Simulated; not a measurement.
# O6Sr2CuTe, r2SCAN: a self-consistent calculation at fixed positions

Program: an electronic-structure code (development build), plane waves with its own PAW datasets. The cell is a slab in vacuum. It was generated, and needn't be a real material.

## Input

Lengths are in Å, energies in eV and positions fractional. Keys for the starting density, mixing and convergence are left out.

```yaml
crystal:
  lattice:
    - [5.955898, 0.0, 0.0]
    - [2.665914, 4.754479, 0.0]
    - [0.0, 0.0, 17.016929]
  atoms:
    - { symbol: O, position: [0.151468, 0.056345, 0.10888], spin: 0.0 }
    - { symbol: O, position: [0.477908, 0.990844, 0.246906], spin: 0.0 }
    - { symbol: O, position: [0.399318, 0.528098, 0.220167], spin: 0.0 }
    - { symbol: O, position: [0.108669, 0.581792, 0.081452], spin: 0.0 }
    - { symbol: O, position: [0.576716, 0.149173, 0.103208], spin: 0.0 }
    - { symbol: O, position: [0.982685, 0.440349, 0.224395], spin: 0.0 }
    - { symbol: Sr, position: [0.61802, 0.646223, 0.100075], spin: 0.0 }
    - { symbol: Sr, position: [0.946162, 0.948892, 0.235188], spin: 0.0 }
    - { symbol: Cu, position: [0.961365, 0.968264, 0.025949], spin: 1.0 }
    - { symbol: Te, position: [0.284351, 0.301102, 0.167375], spin: 0.0 }
kpoints:
  mp_grid: { grid: [4, 4, 1], shift: [0.0, 0.5, 0.0] }
magnetization:
  spin_polarized: true
scf:
  occupations: { method: fermi_dirac }
hamiltonian:
  pseudopotentials: { kind: paw }
  xc: r2scan
basis:
  ecutwfc: 500
```

## Result

- Free energy: -24146.3832 eV per cell, -2414.6383 eV per atom (its zero depends on the PAW datasets)
- Energy extrapolated to zero smearing: -24146.3259 eV per cell
- Valence electrons: 91
- k-points at the start of the run: 8
- Spin: collinear
- Total spin moment of the cell: about 1.0 μB

Electrons near each atom are the smooth valence density's integral over a sphere (radii in Å: O 0.95, Sr 1.40, Cu 1.40, Te 1.40). The spheres may overlap, only waves up to 11 Å⁻¹ are summed, and the values aren't ionic charges. The spin moments are the program's own, from other spheres that don't overlap.

| Atom | Electrons | Spin moment, μB |
|---|---|---|
| O 1 | 5.65 | 0.09 |
| O 2 | 5.54 | 0.35 |
| O 3 | 5.69 | 0.14 |
| O 4 | 5.66 | 0.15 |
| O 5 | 5.75 | 0.01 |
| O 6 | 5.75 | 0.02 |
| Sr 7 | 7.97 | 0.00 |
| Sr 8 | 7.95 | 0.00 |
| Cu 9 | 18.21 | 0.21 |
| Te 10 | 15.21 | 0.00 |

Long-wave Fourier components of the smooth valence density, as its integral over the cell times exp(-iG·r), in electrons:

| h k l | d, Å | Re | Im |
|---|---|---|---|
| 0 0 1 | 17.017 | 51.7 | -60.1 |
| 0 0 2 | 8.508 | -7.28 | -49.2 |
| 0 0 3 | 5.672 | -12.8 | -8.47 |
| 1 0 0 | 5.195 | 13.4 | -10.1 |
| 1 0 1 | 4.969 | 2.55 | -3.65 |
| 1 0 -1 | 4.969 | 24.8 | -2.53 |
| 1 1 0 | 4.898 | 2.61 | 14.9 |
| 0 1 0 | 4.755 | 13.3 | -5.04 |
| 1 1 1 | 4.707 | 16.4 | 17.4 |
| 1 1 -1 | 4.707 | 0.68 | 2.31 |
| 0 1 1 | 4.579 | 4.96 | -1.88 |
| 0 1 -1 | 4.579 | 19.5 | 0.50 |
| 1 0 2 | 4.434 | 5.05 | 8.25 |
| 1 0 -2 | 4.434 | 24.4 | 11.4 |

This state isn't known to be the ground state.
